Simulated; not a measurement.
# Ba4Ge2Hf2N2, r2SCAN: a self-consistent calculation at fixed positions

Program: an electronic-structure code (development build), plane waves with its own PAW datasets. The cell is a known structure type with other elements put in, at an estimated volume. It was generated, and needn't be a real material.

## Input

Lengths are in Å, energies in eV and positions fractional. Keys for the starting density, mixing and convergence are left out.

```yaml
crystal:
  lattice:
    - [7.215443, 0.0, 0.0]
    - [0.0, 4.190511, 0.0]
    - [-2.998405, 0.0, 8.772621]
  atoms:
    - { symbol: Ba, position: [0.7962, 0.25, 0.0384] }
    - { symbol: Ba, position: [0.2038, 0.75, 0.9616] }
    - { symbol: Ba, position: [0.8108, 0.25, 0.6173] }
    - { symbol: Ba, position: [0.1892, 0.75, 0.3827] }
    - { symbol: Ge, position: [0.3403, 0.25, 0.7034] }
    - { symbol: Ge, position: [0.6597, 0.75, 0.2966] }
    - { symbol: Hf, position: [0.4609, 0.25, 0.2464] }
    - { symbol: Hf, position: [0.5391, 0.75, 0.7536] }
    - { symbol: "N", position: [0.185, 0.25, 0.174] }
    - { symbol: "N", position: [0.815, 0.75, 0.826] }
kpoints:
  mp_grid: { grid: [3, 4, 2], shift: [0.0, 0.5, 0.0] }
magnetization:
  spin_polarized: false
scf:
  occupations: { method: fermi_dirac }
  lower_state_search: "off"
hamiltonian:
  pseudopotentials: { kind: paw }
  xc: r2scan
basis:
  ecutwfc: 500
```

## Result

- Free energy: -64704.5671 eV per cell, -6470.4567 eV per atom (its zero depends on the PAW datasets)
- Energy extrapolated to zero smearing: -64704.4844 eV per cell
- Valence electrons: 130
- k-points at the start of the run: 8
- Spin: not polarised

Electrons near each atom are the smooth valence density's integral over a sphere (radii in Å: Ba 1.40, Ge 1.40, Hf 1.40, N 1.02). The spheres may overlap, only waves up to 11 Å⁻¹ are summed, and the values aren't ionic charges.

| Atom | Electrons |
|---|---|
| Ba 1 | 7.42 |
| Ba 2 | 7.42 |
| Ba 3 | 7.39 |
| Ba 4 | 7.39 |
| Ge 5 | 13.27 |
| Ge 6 | 13.27 |
| Hf 7 | 24.54 |
| Hf 8 | 24.54 |
| N 9 | 4.97 |
| N 10 | 4.97 |

Long-wave Fourier components of the smooth valence density, as its integral over the cell times exp(-iG·r), in electrons:

| h k l | d, Å | Re | Im |
|---|---|---|---|
| 0 0 1 | 8.773 | 1.84 | 0.00 |
| 1 0 0 | 6.828 | -46.0 | 0.00 |
| 1 0 -1 | 6.503 | 9.10 | 0.00 |
| 1 0 1 | 4.701 | 1.21 | 0.00 |
| 1 0 -2 | 4.393 | 55.0 | 0.00 |
| 0 0 2 | 4.386 | -55.5 | 0.00 |
| 0 1 1 | 3.781 | -21.6 | 0.00 |
| 0 1 -1 | 3.781 | 21.6 | 0.00 |
| 2 0 -1 | 3.599 | 7.17 | 0.00 |
| 1 1 0 | 3.571 | -17.7 | 0.00 |
| 1 -1 0 | 3.571 | 17.7 | 0.00 |
| 1 1 -1 | 3.522 | -20.9 | 0.00 |
| 1 -1 -1 | 3.522 | 20.9 | 0.00 |
| 2 0 0 | 3.414 | 5.60 | 0.00 |

This state isn't known to be the ground state.
